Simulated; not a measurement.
# Cs2Y2Cd2Se6, r2SCAN: a self-consistent calculation at fixed positions

Program: an electronic-structure code (development build), plane waves with its own PAW datasets. The cell matches entry 4313788 of the Crystallography Open Database, at 1.019 times its volume per atom.

## Input

Lengths are in Å, energies in eV and positions fractional. Keys for the starting density, mixing and convergence are left out.

```yaml
crystal:
  lattice:
    - [4.265808, 0.0, 0.0]
    - [2.132904, -7.960273, 0.0]
    - [0.0, 0.0, -11.134921]
  atoms:
    - { symbol: Cs, position: [0.74239, 0.51522, 0.75] }
    - { symbol: Cs, position: [0.25761, 0.48478, 0.25] }
    - { symbol: "Y", position: [0.0, 0.0, 0.0] }
    - { symbol: "Y", position: [0.0, 0.0, 0.5] }
    - { symbol: Cd, position: [0.45766, 0.08468, 0.75] }
    - { symbol: Cd, position: [0.54234, 0.91532, 0.25] }
    - { symbol: Se, position: [0.37962, 0.24076, 0.95493] }
    - { symbol: Se, position: [0.62038, 0.75924, 0.45493] }
    - { symbol: Se, position: [0.62038, 0.75924, 0.04507] }
    - { symbol: Se, position: [0.37962, 0.24076, 0.54507] }
    - { symbol: Se, position: [0.05921, 0.88158, 0.75] }
    - { symbol: Se, position: [0.94079, 0.11842, 0.25] }
kpoints:
  mp_grid: { grid: [5, 3, 2], shift: [0.0, 0.5, 0.0] }
magnetization:
  spin_polarized: false
scf:
  occupations: { method: cold, width: 0.0163 }
  lower_state_search: "off"
hamiltonian:
  pseudopotentials: { kind: paw }
  xc: r2scan
basis:
  ecutwfc: 500
```

## Result

- Free energy: -68515.7980 eV per cell, -5709.6498 eV per atom (its zero depends on the PAW datasets)
- Energy extrapolated to zero smearing: -68515.7980 eV per cell
- Valence electrons: 176
- k-points at the start of the run: 16
- Spin: not polarised

Electrons near each atom are the smooth valence density's integral over a sphere (radii in Å: Cs 1.40, Y 1.40, Cd 1.40, Se 1.40). The spheres may overlap, only waves up to 11 Å⁻¹ are summed, and the values aren't ionic charges.

| Atom | Electrons |
|---|---|
| Cs 1 | 6.70 |
| Cs 2 | 6.70 |
| Y 3 | 8.70 |
| Y 4 | 8.70 |
| Cd 5 | 18.82 |
| Cd 6 | 18.82 |
| Se 7 | 15.11 |
| Se 8 | 15.11 |
| Se 9 | 15.11 |
| Se 10 | 15.11 |
| Se 11 | 15.15 |
| Se 12 | 15.15 |

Long-wave Fourier components of the smooth valence density, as its integral over the cell times exp(-iG·r), in electrons:

| h k l | d, Å | Re | Im |
|---|---|---|---|
| 0 1 0 | 7.960 | 62.1 | 0.00 |
| 0 1 1 | 6.476 | 13.6 | 0.00 |
| 0 1 -1 | 6.476 | -13.6 | 0.00 |
| 0 0 2 | 5.567 | -10.9 | 0.00 |
| 0 1 2 | 4.562 | -20.1 | 0.00 |
| 0 1 -2 | 4.562 | -20.1 | 0.00 |
| 1 0 0 | 4.120 | -30.9 | 0.00 |
| 1 1 0 | 4.120 | -30.9 | 0.00 |
| 0 2 0 | 3.980 | -10.9 | 0.00 |
| 1 0 1 | 3.864 | 18.0 | 0.00 |
| 1 0 -1 | 3.864 | -18.0 | 0.00 |
| 1 1 1 | 3.864 | -18.0 | 0.00 |
| 1 1 -1 | 3.864 | 18.0 | 0.00 |
| 0 2 1 | 3.748 | 5.09 | 0.00 |

This state isn't known to be the ground state.
